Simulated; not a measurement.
# Tm2Ir4, r2SCAN: a self-consistent calculation at fixed positions

Program: an electronic-structure code (development build), plane waves with its own PAW datasets. The cell is strained, with displaced atoms. It was generated, and needn't be a real material.

## Input

Lengths are in Å, energies in eV and positions fractional. Keys for the starting density, mixing and convergence are left out.

```yaml
crystal:
  lattice:
    - [-0.04905, 3.694049, 3.459876]
    - [3.707275, -0.198029, 3.608855]
    - [3.541429, 3.677183, -0.032183]
  atoms:
    - { symbol: Tm, position: [0.984991, 0.996868, 0.002339] }
    - { symbol: Tm, position: [0.264568, 0.24558, 0.238093] }
    - { symbol: Ir, position: [0.626776, 0.630952, 0.621055] }
    - { symbol: Ir, position: [0.126483, 0.624181, 0.624748] }
    - { symbol: Ir, position: [0.628906, 0.640643, 0.099599] }
    - { symbol: Ir, position: [0.653582, 0.119425, 0.601114] }
kpoints:
  mp_grid: { grid: [4, 4, 4], shift: [0.5, 0.5, 0.0] }
magnetization:
  spin_polarized: false
scf:
  occupations: { method: fermi_dirac }
  lower_state_search: standard
hamiltonian:
  pseudopotentials: { kind: paw }
  xc: r2scan
basis:
  ecutwfc: 500
```

## Result

- Free energy: -73642.4356 eV per cell, -12273.7393 eV per atom (its zero depends on the PAW datasets)
- Energy extrapolated to zero smearing: -73642.0804 eV per cell
- Valence electrons: 114
- k-points at the start of the run: 32
- Spin: not polarised

Electrons near each atom are the smooth valence density's integral over a sphere (radii in Å: Tm 1.40, Ir 1.40). The spheres may overlap, only waves up to 11 Å⁻¹ are summed, and the values aren't ionic charges.

| Atom | Electrons |
|---|---|
| Tm 1 | 21.13 |
| Tm 2 | 21.10 |
| Ir 3 | 16.49 |
| Ir 4 | 16.45 |
| Ir 5 | 16.49 |
| Ir 6 | 16.36 |

Long-wave Fourier components of the smooth valence density, as its integral over the cell times exp(-iG·r), in electrons:

| h k l | d, Å | Re | Im |
|---|---|---|---|
| 0 1 0 | 4.418 | 2.38 | 1.62 |
| 1 0 0 | 4.183 | 0.64 | 3.14 |
| 0 0 1 | 4.164 | 1.62 | -0.79 |
| 1 1 1 | 4.120 | 0.72 | 1.71 |
| 1 0 1 | 3.776 | -1.78 | 1.58 |
| 0 1 1 | 3.643 | -2.87 | -1.89 |
| 1 1 0 | 3.546 | -0.33 | 3.08 |
| 1 -1 0 | 2.699 | 29.4 | 2.29 |
| 0 1 -1 | 2.649 | 29.3 | 2.58 |
| 1 2 1 | 2.580 | 28.3 | 1.94 |
| 1 1 2 | 2.551 | 28.2 | 2.05 |
| 2 1 1 | 2.525 | 27.6 | 0.65 |
| 1 0 -1 | 2.503 | 27.3 | -2.11 |
| 1 -1 1 | 2.333 | 23.5 | -22.3 |

This state isn't known to be the ground state.
